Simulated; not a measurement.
# Ge2Hf2O8, r2SCAN with spin-orbit coupling: a self-consistent calculation at fixed positions

Program: an electronic-structure code (development build), plane waves with its own PAW datasets. The cell matches entry 1001684 of the Crystallography Open Database, at 1.036 times its volume per atom.

## Input

Lengths are in Å, energies in eV and positions fractional. Keys for the starting density, mixing and convergence are left out.

```yaml
crystal:
  lattice:
    - [0.0, 4.920093, 0.0]
    - [4.920093, 0.0, 0.0]
    - [2.460047, 2.460047, -5.311211]
  atoms:
    - { symbol: Ge, position: [0.0, 0.0, 0.0] }
    - { symbol: Ge, position: [0.75, 0.25, 0.5] }
    - { symbol: Hf, position: [0.5, 0.5, 0.0] }
    - { symbol: Hf, position: [0.25, 0.75, 0.5] }
    - { symbol: O, position: [0.257, 0.3509, 0.8338] }
    - { symbol: O, position: [0.1009, 0.1592, 0.3338] }
    - { symbol: O, position: [0.9092, 0.8153, 0.8338] }
    - { symbol: O, position: [0.5653, 0.507, 0.3338] }
    - { symbol: O, position: [0.493, 0.8991, 0.6662] }
    - { symbol: O, position: [0.6491, 0.0908, 0.1662] }
    - { symbol: O, position: [0.8408, 0.4347, 0.6662] }
    - { symbol: O, position: [0.1847, 0.743, 0.1662] }
kpoints:
  mp_grid: { grid: [4, 4, 4], shift: [0.0, 0.0, 0.5] }
magnetization:
  noncollinear: true
  spin_orbit: true
scf:
  occupations: { method: cold, width: 0.0213 }
hamiltonian:
  pseudopotentials: { kind: paw_fr }
  xc: r2scan
basis:
  ecutwfc: 500
```

## Result

- Free energy: -44576.7733 eV per cell, -3714.7311 eV per atom (its zero depends on the PAW datasets)
- Energy extrapolated to zero smearing: -44576.7733 eV per cell
- Valence electrons: 128
- k-points at the start of the run: 64 (the crystal's symmetry wasn't imposed)
- Spin: spinor wavefunctions, with every site's spin moment under 0.01 μB

Electrons near each atom are the smooth valence density's integral over a sphere (radii in Å: Ge 1.40, Hf 1.40, O 0.95). The spheres may overlap, only waves up to 11 Å⁻¹ are summed, and the values aren't ionic charges.

| Atom | Electrons |
|---|---|
| Ge 1 | 14.41 |
| Ge 2 | 14.41 |
| Hf 3 | 23.96 |
| Hf 4 | 23.96 |
| O 5 | 5.83 |
| O 6 | 5.83 |
| O 7 | 5.83 |
| O 8 | 5.83 |
| O 9 | 5.83 |
| O 10 | 5.83 |
| O 11 | 5.83 |
| O 12 | 5.83 |

Long-wave Fourier components of the smooth valence density, as its integral over the cell times exp(-iG·r), in electrons:

| h k l | d, Å | Re | Im |
|---|---|---|---|
| 0 1 1 | 4.465 | -9.52 | -9.52 |
| 1 0 1 | 4.465 | -9.52 | 9.52 |
| 0 1 0 | 4.465 | -9.52 | 9.52 |
| 1 0 0 | 4.465 | -9.52 | -9.52 |
| 1 1 2 | 2.910 | 51.5 | 0.00 |
| 1 -1 1 | 2.910 | 51.5 | 0.00 |
| 1 -1 -1 | 2.910 | 51.5 | 0.00 |
| 1 1 0 | 2.910 | 51.5 | 0.00 |
| 0 1 2 | 2.874 | -2.52 | 2.52 |
| 1 0 2 | 2.874 | -2.52 | -2.52 |
| 0 1 -1 | 2.874 | -2.52 | -2.52 |
| 1 0 -1 | 2.874 | -2.52 | 2.52 |
| 0 0 2 | 2.656 | 33.1 | 0.00 |
| 0 2 1 | 2.460 | 22.6 | 0.00 |

This state isn't known to be the ground state.
